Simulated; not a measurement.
# Fe4C4O12, PBE +U: a self-consistent calculation at fixed positions

Program: an electronic-structure code (development build), plane waves with its own PAW datasets. The cell matches entry 9016491 of the Crystallography Open Database, at 0.992 times its volume per atom.

## Input

Lengths are in Å, energies in eV and positions fractional. Keys for the starting density, mixing and convergence are left out.

```yaml
crystal:
  lattice:
    - [2.29744147, 1.32643209, 4.79236216]
    - [-2.29744147, 1.32643209, 4.79236216]
    - [0.0, -5.30570843, 9.58472433]
  atoms:
    - { symbol: Fe, position: [0.0, 0.0, 0.0], spin: 4.0 }
    - { symbol: Fe, position: [0.0, 0.0, 0.5], spin: 4.0 }
    - { symbol: Fe, position: [0.5, 0.5, 0.25], spin: -4.0 }
    - { symbol: Fe, position: [0.5, 0.5, 0.75], spin: -4.0 }
    - { symbol: C, position: [0.25, 0.25, 0.125] }
    - { symbol: C, position: [0.25, 0.25, 0.625] }
    - { symbol: C, position: [0.75, 0.75, 0.375] }
    - { symbol: C, position: [0.75, 0.75, 0.875] }
    - { symbol: O, position: [0.5264, 0.9736, 0.125] }
    - { symbol: O, position: [0.5264, 0.9736, 0.625] }
    - { symbol: O, position: [0.25, 0.5264, 0.4868] }
    - { symbol: O, position: [0.25, 0.5264, 0.9868] }
    - { symbol: O, position: [0.9736, 0.25, 0.2632] }
    - { symbol: O, position: [0.9736, 0.25, 0.7632] }
    - { symbol: O, position: [0.4736, 0.0264, 0.375] }
    - { symbol: O, position: [0.4736, 0.0264, 0.875] }
    - { symbol: O, position: [0.75, 0.4736, 0.0132] }
    - { symbol: O, position: [0.75, 0.4736, 0.5132] }
    - { symbol: O, position: [0.0264, 0.75, 0.2368] }
    - { symbol: O, position: [0.0264, 0.75, 0.7368] }
kpoints:
  mp_grid: { grid: [5, 5, 3], shift: [0.0, 0.0, 0.0] }
magnetization:
  spin_polarized: true
scf:
  occupations: { method: fermi_dirac }
hamiltonian:
  pseudopotentials: { kind: paw }
  xc: pbe
  hubbard:
    projectors: atomic
    sites:
      - { species: Fe, l: d, u_eff: 6.24 }
      - { species: O, l: p, u_eff: 1.33 }
basis:
  ecutwfc: 420
```

## Result

- Free energy: -25718.2380 eV per cell, -1285.9119 eV per atom (its zero depends on the PAW datasets)
- Energy extrapolated to zero smearing: -25718.2380 eV per cell
- Valence electrons: 152
- k-points at the start of the run: 38
- Spin: collinear
- Total spin moment of the cell: about 0.0 μB

Electrons near each atom are the smooth valence density's integral over a sphere (radii in Å: Fe 1.40, C 1.06, O 0.95). The spheres may overlap, only waves up to 11 Å⁻¹ are summed, and the values aren't ionic charges. The spin moments are the program's own, from other spheres that don't overlap.

| Atom | Electrons | Spin moment, μB |
|---|---|---|
| Fe 1 | 15.62 | 3.45 |
| Fe 2 | 15.62 | 3.45 |
| Fe 3 | 15.63 | -3.45 |
| Fe 4 | 15.63 | -3.45 |
| C 5 | 6.16 | 0.00 |
| C 6 | 6.16 | 0.00 |
| C 7 | 6.16 | 0.00 |
| C 8 | 6.16 | 0.00 |
| O 9 | 6.08 | 0.00 |
| O 10 | 6.08 | 0.00 |
| O 11 | 6.07 | 0.00 |
| O 12 | 6.07 | 0.00 |
| O 13 | 6.07 | 0.00 |
| O 14 | 6.07 | 0.00 |
| O 15 | 6.08 | 0.00 |
| O 16 | 6.08 | 0.00 |
| O 17 | 6.07 | 0.00 |
| O 18 | 6.07 | 0.00 |
| O 19 | 6.07 | 0.00 |
| O 20 | 6.07 | 0.00 |

Long-wave Fourier components of the smooth valence density, as its integral over the cell times exp(-iG·r), in electrons:

| h k l | d, Å | Re | Im |
|---|---|---|---|
| 0 1 0 | 3.835 | -0.06 | 0.00 |
| 1 0 0 | 3.835 | 0.06 | 0.00 |
| 1 1 0 | 3.482 | 26.3 | 0.00 |
| 0 1 2 | 3.482 | 26.4 | 0.00 |
| 1 0 2 | 3.482 | 26.4 | 0.00 |
| 1 2 2 | 2.667 | 60.2 | 0.00 |
| 2 1 2 | 2.667 | 60.2 | 0.00 |
| 1 1 4 | 2.667 | 60.3 | 0.00 |
| 2 2 4 | 2.396 | -11.8 | 0.00 |
| 1 2 4 | 2.331 | -0.38 | 0.00 |
| 2 1 4 | 2.331 | 0.38 | 0.00 |
| 0 1 -2 | 2.297 | 24.9 | 0.00 |
| 1 0 -2 | 2.297 | 24.9 | 0.00 |
| 1 -1 0 | 2.297 | 25.1 | 0.00 |

This state isn't known to be the ground state.
